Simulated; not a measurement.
# NaYbSe2, PBE +U: a self-consistent calculation at fixed positions

Program: an electronic-structure code (development build), plane waves with its own PAW datasets. The cell is strained, with displaced atoms. It was generated, and needn't be a real material.

## Input

Lengths are in Å, energies in eV and positions fractional. Keys for the starting density, mixing and convergence are left out.

```yaml
crystal:
  lattice:
    - [2.210934, 3.645514, -0.041378]
    - [-1.884161, 3.456851, -0.040011]
    - [-0.111257, -2.447653, 6.91911]
  atoms:
    - { symbol: Na, position: [0.025136, 0.001948, 0.009006], spin: 0.0 }
    - { symbol: Yb, position: [0.518836, 0.532053, 0.50644], spin: 1.0 }
    - { symbol: Se, position: [0.213272, 0.265183, 0.705975], spin: 0.0 }
    - { symbol: Se, position: [0.77553, 0.701049, 0.28755], spin: 0.0 }
kpoints:
  mp_grid: { grid: [5, 5, 3], shift: [0.5, 0.5, 0.0] }
magnetization:
  spin_polarized: true
scf:
  occupations: { method: fermi_dirac }
hamiltonian:
  pseudopotentials: { kind: paw }
  xc: pbe
  hubbard:
    projectors: all-electron-ortho-atomic
    sites: [{ species: Yb, l: f, u_eff: 6.22 }]
basis:
  ecutwfc: 420
```

## Result

- Free energy: -26224.0720 eV per cell, -6556.0180 eV per atom (its zero depends on the PAW datasets)
- Energy extrapolated to zero smearing: -26224.0481 eV per cell
- Valence electrons: 65
- k-points at the start of the run: 38
- Spin: collinear
- Total spin moment of the cell: about 0.9 μB

Electrons near each atom are the smooth valence density's integral over a sphere (radii in Å: Na 1.40, Yb 1.40, Se 1.40). The spheres may overlap, only waves up to 11 Å⁻¹ are summed, and the values aren't ionic charges. The spin moments are the program's own, from other spheres that don't overlap.

| Atom | Electrons | Spin moment, μB |
|---|---|---|
| Na 1 | 8.23 | 0.00 |
| Yb 2 | 22.04 | 0.78 |
| Se 3 | 15.19 | 0.03 |
| Se 4 | 15.16 | 0.03 |

Eigenvalues of the Hubbard occupation matrices (spin up; spin down):

- Yb 2 4f: 1.00 1.00 1.00 1.00 1.00 1.00 1.00; 0.23 1.00 1.00 1.00 1.00 1.00 1.00

Long-wave Fourier components of the smooth valence density, as its integral over the cell times exp(-iG·r), in electrons:

| h k l | d, Å | Re | Im |
|---|---|---|---|
| 0 0 1 | 6.891 | -21.1 | 0.25 |
| 1 0 0 | 3.622 | -6.08 | 1.17 |
| 1 1 -1 | 3.502 | -3.82 | 4.86 |
| 1 0 -1 | 3.484 | 0.64 | -2.46 |
| 0 0 2 | 3.445 | 3.74 | -3.07 |
| 0 1 0 | 3.352 | -14.7 | 2.89 |
| 1 1 0 | 3.325 | 0.09 | -9.93 |
| 0 1 -1 | 3.244 | 3.12 | -4.21 |
| 1 0 1 | 2.985 | 42.1 | -2.89 |
| 1 1 -2 | 2.952 | 41.0 | -2.30 |
| 0 1 1 | 2.827 | 42.5 | -1.56 |
| 1 0 -2 | 2.767 | -2.60 | 0.28 |
| 1 1 1 | 2.659 | -3.06 | 4.75 |
| 0 1 -2 | 2.643 | 4.40 | 3.33 |

This state isn't known to be the ground state.
